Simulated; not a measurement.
# In8Sr4As7, PBE: a self-consistent calculation at fixed positions

Program: an electronic-structure code (development build), plane waves with its own PAW datasets. The cell is a crystal's, with a point defect. It was generated, and needn't be a real material.

## Input

Lengths are in Å, energies in eV and positions fractional. Keys for the starting density, mixing and convergence are left out.

```yaml
crystal:
  lattice:
    - [6.458809, 3.746536, 0.000145]
    - [-2.146385, 3.735188, 0.046863]
    - [-0.100193, 0.174257, 18.385318]
  atoms:
    - { symbol: In, position: [0.202039, 0.437451, 0.177053] }
    - { symbol: In, position: [0.668506, 0.085233, 0.165328] }
    - { symbol: In, position: [0.329355, 0.957291, 0.677998] }
    - { symbol: In, position: [0.801494, 0.487416, 0.66027] }
    - { symbol: In, position: [0.177372, 0.502831, 0.339087] }
    - { symbol: In, position: [0.641488, 0.028174, 0.327754] }
    - { symbol: In, position: [0.295262, 0.958882, 0.824274] }
    - { symbol: In, position: [0.860993, 0.471677, 0.830131] }
    - { symbol: Sr, position: [0.005452, 0.998645, 0.012657] }
    - { symbol: Sr, position: [0.497788, 0.531506, 0.011639] }
    - { symbol: Sr, position: [0.053837, 0.058369, 0.507278] }
    - { symbol: Sr, position: [0.45642, 0.591638, 0.512992] }
    - { symbol: As, position: [0.198131, 0.44739, 0.617749] }
    - { symbol: As, position: [0.627677, 0.956085, 0.597386] }
    - { symbol: As, position: [0.288218, 0.087937, 0.112906] }
    - { symbol: As, position: [0.154466, 0.511429, 0.909989] }
    - { symbol: As, position: [0.679399, 0.122623, 0.884176] }
    - { symbol: As, position: [0.367724, 0.034782, 0.37697] }
    - { symbol: As, position: [0.851695, 0.508641, 0.386972] }
kpoints:
  mp_grid: { grid: [3, 4, 1], shift: [0.0, 0.0, 0.5] }
magnetization:
  spin_polarized: false
scf:
  occupations: { method: fermi_dirac }
  lower_state_search: "off"
hamiltonian:
  pseudopotentials: { kind: paw }
  xc: pbe
basis:
  ecutwfc: 420
```

## Result

- Free energy: -92954.4423 eV per cell, -4892.3391 eV per atom (its zero depends on the PAW datasets)
- Energy extrapolated to zero smearing: -92954.3818 eV per cell
- Valence electrons: 249
- k-points at the start of the run: 7
- Spin: not polarised

Electrons near each atom are the smooth valence density's integral over a sphere (radii in Å: In 1.40, Sr 1.40, As 1.40). The spheres may overlap, only waves up to 11 Å⁻¹ are summed, and the values aren't ionic charges.

| Atom | Electrons |
|---|---|
| In 1 | 11.86 |
| In 2 | 11.32 |
| In 3 | 11.57 |
| In 4 | 11.36 |
| In 5 | 11.51 |
| In 6 | 11.61 |
| In 7 | 11.37 |
| In 8 | 11.59 |
| Sr 9 | 8.05 |
| Sr 10 | 8.00 |
| Sr 11 | 8.03 |
| Sr 12 | 8.21 |
| As 13 | 14.23 |
| As 14 | 14.19 |
| As 15 | 14.65 |
| As 16 | 14.11 |
| As 17 | 14.18 |
| As 18 | 14.38 |
| As 19 | 13.99 |

Long-wave Fourier components of the smooth valence density, as the integral over the cell of the density times exp(-iG·r), in electrons:

| h k l | d, Å | Re | Im |
|---|---|---|---|
| 0 0 1 | 18.382 | -11.3 | 6.69 |
| 0 0 2 | 9.191 | 2.26 | 9.05 |
| 1 0 0 | 7.467 | -10.1 | -24.0 |
| 1 0 -1 | 6.918 | 14.2 | -12.3 |
| 1 0 1 | 6.918 | -0.79 | 0.14 |
| 0 0 3 | 6.127 | 11.2 | 13.2 |
| 1 0 -2 | 5.795 | 17.1 | -15.6 |
| 1 0 2 | 5.795 | -12.6 | 10.9 |
| 1 0 -3 | 4.737 | 7.22 | 1.22 |
| 1 0 3 | 4.737 | -12.9 | 1.12 |
| 0 0 4 | 4.596 | -85.9 | -4.73 |
| 0 1 0 | 4.307 | 6.47 | -21.9 |
| 0 1 1 | 4.214 | -5.85 | -20.8 |
| 0 1 -1 | 4.173 | 15.8 | -4.38 |

This state isn't known to be the ground state.
